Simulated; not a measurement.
# Mn2Sn2O6, r2SCAN: a self-consistent calculation at fixed positions

Program: an electronic-structure code (development build), plane waves with its own PAW datasets. The cell is disordered. It was generated, and needn't be a real material.

## Input

Lengths are in Å, energies in eV and positions fractional. Keys for the starting density, mixing and convergence are left out.

```yaml
crystal:
  lattice:
    - [5.174543, 0.134078, 0.045276]
    - [0.057078, 5.73872, -0.589881]
    - [0.098247, -0.827502, 4.643906]
  atoms:
    - { symbol: Mn, position: [0.798904, 0.136789, 0.701841] }
    - { symbol: Mn, position: [0.047569, 0.332423, 0.262844] }
    - { symbol: Sn, position: [0.322277, 0.754847, 0.584976] }
    - { symbol: Sn, position: [0.504723, 0.00318, 0.16335] }
    - { symbol: O, position: [0.677558, 0.558662, 0.872491] }
    - { symbol: O, position: [0.870027, 0.714524, 0.648237] }
    - { symbol: O, position: [0.296106, 0.183397, 0.640229] }
    - { symbol: O, position: [0.347931, 0.463291, 0.95236] }
    - { symbol: O, position: [0.714274, 0.663459, 0.282267] }
    - { symbol: O, position: [0.605555, 0.40241, 0.443627] }
kpoints:
  mp_grid: { grid: [4, 3, 4], shift: [0.5, 0.0, 0.0] }
magnetization:
  spin_polarized: false
scf:
  occupations: { method: gaussian, width: 0.0606 }
  lower_state_search: "off"
hamiltonian:
  pseudopotentials: { kind: paw }
  xc: r2scan
basis:
  ecutwfc: 500
```

## Result

- Free energy: -23270.6435 eV per cell, -2327.0644 eV per atom (its zero depends on the PAW datasets)
- Energy extrapolated to zero smearing: -23270.6331 eV per cell
- Valence electrons: 94
- k-points at the start of the run: 24
- Spin: not polarised

Electrons near each atom are the smooth valence density's integral over a sphere (radii in Å: Mn 1.40, Sn 1.40, O 0.95). The spheres may overlap, only waves up to 11 Å⁻¹ are summed, and the values aren't ionic charges.

| Atom | Electrons |
|---|---|
| Mn 1 | 13.90 |
| Mn 2 | 13.84 |
| Sn 3 | 12.06 |
| Sn 4 | 12.14 |
| O 5 | 5.34 |
| O 6 | 5.44 |
| O 7 | 5.43 |
| O 8 | 5.36 |
| O 9 | 5.41 |
| O 10 | 5.47 |

Long-wave Fourier components of the smooth valence density, as the integral over the cell of the density times exp(-iG·r), in electrons:

| h k l | d, Å | Re | Im |
|---|---|---|---|
| 0 1 0 | 5.542 | -2.78 | -7.63 |
| 1 0 0 | 5.170 | -8.60 | 6.51 |
| 0 0 1 | 4.533 | -12.0 | 2.35 |
| 0 1 -1 | 4.108 | 4.06 | -7.98 |
| 1 1 0 | 3.865 | -4.34 | -9.40 |
| 1 -1 0 | 3.701 | -6.96 | 11.5 |
| 1 0 1 | 3.471 | -9.18 | 0.55 |
| 1 0 -1 | 3.350 | 0.22 | 0.68 |
| 1 -1 1 | 3.217 | 7.46 | 6.40 |
| 1 1 -1 | 3.216 | 1.77 | -20.2 |
| 0 1 1 | 3.113 | -5.46 | 2.39 |
| 0 2 0 | 2.771 | -6.73 | -6.60 |
| 1 1 1 | 2.727 | -18.9 | 24.7 |
| 0 2 -1 | 2.722 | -0.37 | 8.49 |

This state isn't known to be the ground state. Spin polarisation was switched off, and a magnetic state may lie much lower.
